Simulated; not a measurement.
# Pb2V2O6, r2SCAN +U: a self-consistent calculation at fixed positions

Program: an electronic-structure code (development build), plane waves with its own PAW datasets. The cell matches entry 4004043 of the Crystallography Open Database, at 1.022 times its volume per atom.

## Input

Lengths are in Å, energies in eV and positions fractional. Keys for the starting density, mixing and convergence are left out.

```yaml
crystal:
  lattice:
    - [7.66974249, 0.0, 0.0]
    - [0.0, 3.83487124, 0.0]
    - [0.0, 0.0, 4.73232465]
  atoms:
    - { symbol: Pb, position: [0.0, 0.0, 0.0] }
    - { symbol: Pb, position: [0.5, 0.0, 0.0] }
    - { symbol: V, position: [0.25, 0.5, 0.5674] }
    - { symbol: V, position: [0.75, 0.5, 0.5674] }
    - { symbol: O, position: [0.25, 0.5, 0.2102] }
    - { symbol: O, position: [0.75, 0.5, 0.2102] }
    - { symbol: O, position: [0.25, 0.0, 0.6915] }
    - { symbol: O, position: [0.75, 0.0, 0.6915] }
    - { symbol: O, position: [0.0, 0.5, 0.6915] }
    - { symbol: O, position: [0.5, 0.5, 0.6915] }
kpoints:
  mp_grid: { grid: [3, 5, 4], shift: [0.0, 0.0, 0.5] }
magnetization:
  spin_polarized: true
scf:
  occupations: { method: fermi_dirac }
hamiltonian:
  pseudopotentials: { kind: paw }
  xc: r2scan
  hubbard: { projectors: atomic, sites: [{ species: V, l: d, u_eff: 6.08 }] }
basis:
  ecutwfc: 500
```

## Result

- Free energy: -33080.7119 eV per cell, -3308.0712 eV per atom (its zero depends on the PAW datasets)
- Energy extrapolated to zero smearing: -33080.7119 eV per cell
- Valence electrons: 90
- k-points at the start of the run: 30 (the crystal's symmetry wasn't imposed)
- Spin: collinear
- Total spin moment of the cell: about 0.0 μB

Electrons near each atom are the smooth valence density's integral over a sphere (radii in Å: Pb 1.40, V 1.40, O 0.95). The spheres may overlap, only waves up to 11 Å⁻¹ are summed, and the values aren't ionic charges. The spin moments are the program's own, from other spheres that don't overlap.

| Atom | Electrons | Spin moment, μB |
|---|---|---|
| Pb 1 | 11.89 | 0.00 |
| Pb 2 | 11.89 | 0.00 |
| V 3 | 13.11 | -0.90 |
| V 4 | 13.11 | 0.90 |
| O 5 | 5.70 | 0.20 |
| O 6 | 5.70 | -0.20 |
| O 7 | 5.74 | 0.04 |
| O 8 | 5.74 | -0.04 |
| O 9 | 5.74 | 0.00 |
| O 10 | 5.74 | 0.00 |

Long-wave Fourier components of the smooth valence density, as its integral over the cell times exp(-iG·r), in electrons:

| h k l | d, Å | Re | Im |
|---|---|---|---|
| 0 0 1 | 4.732 | -3.27 | 18.2 |
| 2 0 0 | 3.835 | -10.4 | 0.00 |
| 0 1 0 | 3.835 | -10.4 | 0.00 |
| 2 0 1 | 2.979 | 27.5 | 1.98 |
| 2 0 -1 | 2.979 | 27.5 | -1.98 |
| 0 1 1 | 2.979 | 27.5 | 1.98 |
| 0 1 -1 | 2.979 | 27.5 | -1.98 |
| 2 1 0 | 2.712 | 19.9 | 0.00 |
| 2 -1 0 | 2.712 | 19.9 | 0.00 |
| 0 0 2 | 2.366 | 2.58 | -24.0 |
| 2 1 1 | 2.353 | 6.05 | -15.7 |
| 2 1 -1 | 2.353 | 6.05 | 15.7 |
| 2 -1 1 | 2.353 | 6.05 | -15.7 |
| 2 -1 -1 | 2.353 | 6.05 | 15.7 |

This state isn't known to be the ground state.
